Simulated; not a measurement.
# CaCs2F5SeSi, PBE: a self-consistent calculation at fixed positions

Program: an electronic-structure code (development build), plane waves with its own PAW datasets. The cell is a crystal's, with a point defect. It was generated, and needn't be a real material.

## Input

Lengths are in Å, energies in eV and positions fractional. Keys for the starting density, mixing and convergence are left out.

```yaml
crystal:
  lattice:
    - [3.262462, 5.650607, 0.001409]
    - [-3.261401, 5.649994, 0.00204]
    - [-0.000513, 0.00162, 5.307806]
  atoms:
    - { symbol: Ca, position: [0.003424, 0.004567, 0.508713] }
    - { symbol: Cs, position: [0.303607, 0.338004, 0.276493] }
    - { symbol: Cs, position: [0.661758, 0.671488, 0.709559] }
    - { symbol: F, position: [0.125643, 0.13999, 0.747463] }
    - { symbol: F, position: [0.700749, 0.12665, 0.72032] }
    - { symbol: Se, position: [0.191469, 0.677683, 0.747437] }
    - { symbol: F, position: [0.261642, 0.853946, 0.195924] }
    - { symbol: F, position: [0.849063, 0.886778, 0.19319] }
    - { symbol: F, position: [0.843874, 0.283922, 0.25999] }
    - { symbol: Si, position: [0.013074, 0.979052, 0.97962] }
kpoints:
  mp_grid: { grid: [3, 3, 4], shift: [0.0, 0.0, 0.0] }
magnetization:
  spin_polarized: false
scf:
  occupations: { method: fermi_dirac }
  lower_state_search: "off"
hamiltonian:
  pseudopotentials: { kind: paw }
  xc: pbe
basis:
  ecutwfc: 420
```

## Result

- Free energy: -23311.3565 eV per cell, -2331.1356 eV per atom (its zero depends on the PAW datasets)
- Energy extrapolated to zero smearing: -23311.2972 eV per cell
- Valence electrons: 83
- k-points at the start of the run: 19
- Spin: not polarised

Electrons near each atom are the smooth valence density's integral over a sphere (radii in Å: Ca 1.40, Cs 1.40, F 0.96, Se 1.40, Si 1.40). The spheres may overlap, only waves up to 11 Å⁻¹ are summed, and the values aren't ionic charges.

| Atom | Electrons |
|---|---|
| Ca 1 | 9.62 |
| Cs 2 | 6.71 |
| Cs 3 | 6.72 |
| F 4 | 6.77 |
| F 5 | 6.70 |
| Se 6 | 15.62 |
| F 7 | 6.76 |
| F 8 | 6.73 |
| F 9 | 6.70 |
| Si 10 | 4.40 |

Long-wave Fourier components of the smooth valence density, as its integral over the cell times exp(-iG·r), in electrons:

| h k l | d, Å | Re | Im |
|---|---|---|---|
| 1 0 0 | 5.650 | 20.2 | -8.35 |
| 1 1 0 | 5.650 | 24.8 | 6.44 |
| 0 1 0 | 5.649 | 14.5 | 6.34 |
| 0 0 1 | 5.308 | -5.51 | 9.03 |
| 1 1 1 | 3.870 | -7.67 | 4.87 |
| 0 1 1 | 3.869 | -9.98 | 1.03 |
| 1 0 1 | 3.869 | 3.28 | -1.18 |
| 1 0 -1 | 3.868 | -9.90 | -2.18 |
| 0 1 -1 | 3.867 | 5.64 | 7.09 |
| 1 1 -1 | 3.867 | 0.13 | -3.23 |
| 2 1 0 | 3.262 | 11.4 | -6.13 |
| 1 -1 0 | 3.262 | -1.43 | 5.14 |
| 1 2 0 | 3.262 | 0.52 | 3.99 |
| 2 0 0 | 2.825 | -18.1 | -5.88 |

This state isn't known to be the ground state.
